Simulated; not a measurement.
# PbGdAu, PBE: a self-consistent calculation at fixed positions

Program: an electronic-structure code (development build), plane waves with its own PAW datasets. The system is an isolated atom, molecule or cluster in a periodic box.

## Input

Lengths are in Å, energies in eV and positions fractional. Keys for the starting density, mixing and convergence are left out.

```yaml
crystal:
  lattice:
    - [16.391774, 0.0, 0.0]
    - [0.0, 16.391774, 0.0]
    - [0.0, 0.0, 16.391774]
  atoms:
    - { symbol: Pb, position: [0.5, 0.5, 0.5] }
    - { symbol: Gd, position: [0.5, 0.5, 0.301422112], spin: 7 }
    - { symbol: Au, position: [0.599288944, 0.400711056, 0.400711056] }
kpoints:
  mp_grid: { grid: [1, 1, 1], shift: [0.0, 0.0, 0.0] }
magnetization:
  spin_polarized: true
scf:
  occupations: { method: fermi_dirac, width: 0.0478 }
hamiltonian:
  pseudopotentials: { kind: paw }
  xc: pbe
basis:
  ecutwfc: 420
```

## Result

- Free energy: -34383.8369 eV per cell, -11461.2790 eV per atom (its zero depends on the PAW datasets)
- Energy extrapolated to zero smearing: -34383.8006 eV per cell
- Valence electrons: 51
- k-points at the start of the run: 1 (the crystal's symmetry wasn't imposed)
- Spin: collinear
- Total spin moment of the cell: about 8.3 μB

Electrons near each atom are the smooth valence density's integral over a sphere (radii in Å: Pb 1.40, Gd 1.40, Au 1.40). The spheres may overlap, only waves up to 11 Å⁻¹ are summed, and the values aren't ionic charges. The spin moments are the program's own, from other spheres that don't overlap.

| Atom | Electrons | Spin moment, μB |
|---|---|---|
| Pb 1 | 11.93 | 0.20 |
| Gd 2 | 15.67 | 6.78 |
| Au 3 | 17.76 | 0.05 |

Long-wave Fourier components of the smooth valence density, as its integral over the cell times exp(-iG·r), in electrons:

| h k l | d, Å | Re | Im |
|---|---|---|---|
| 0 0 1 | 16.392 | -34.6 | -27.4 |
| 0 1 0 | 16.392 | -46.3 | -11.0 |
| 1 0 0 | 16.392 | -46.3 | 11.0 |
| 0 1 1 | 11.591 | 24.7 | 33.5 |
| 0 1 -1 | 11.591 | 37.3 | -16.0 |
| 1 0 1 | 11.591 | 37.3 | 16.1 |
| 1 0 -1 | 11.591 | 24.7 | -33.5 |
| 1 1 0 | 11.591 | 48.7 | 0.00 |
| 1 -1 0 | 11.591 | 36.1 | -17.6 |
| 1 1 1 | 9.464 | -33.0 | -26.3 |
| 1 1 -1 | 9.464 | -33.0 | 26.3 |
| 1 -1 1 | 9.464 | -33.1 | -5.08 |
| 1 -1 -1 | 9.464 | -13.0 | 33.0 |
| 0 0 2 | 8.196 | 5.56 | 26.8 |

This state isn't known to be the ground state.
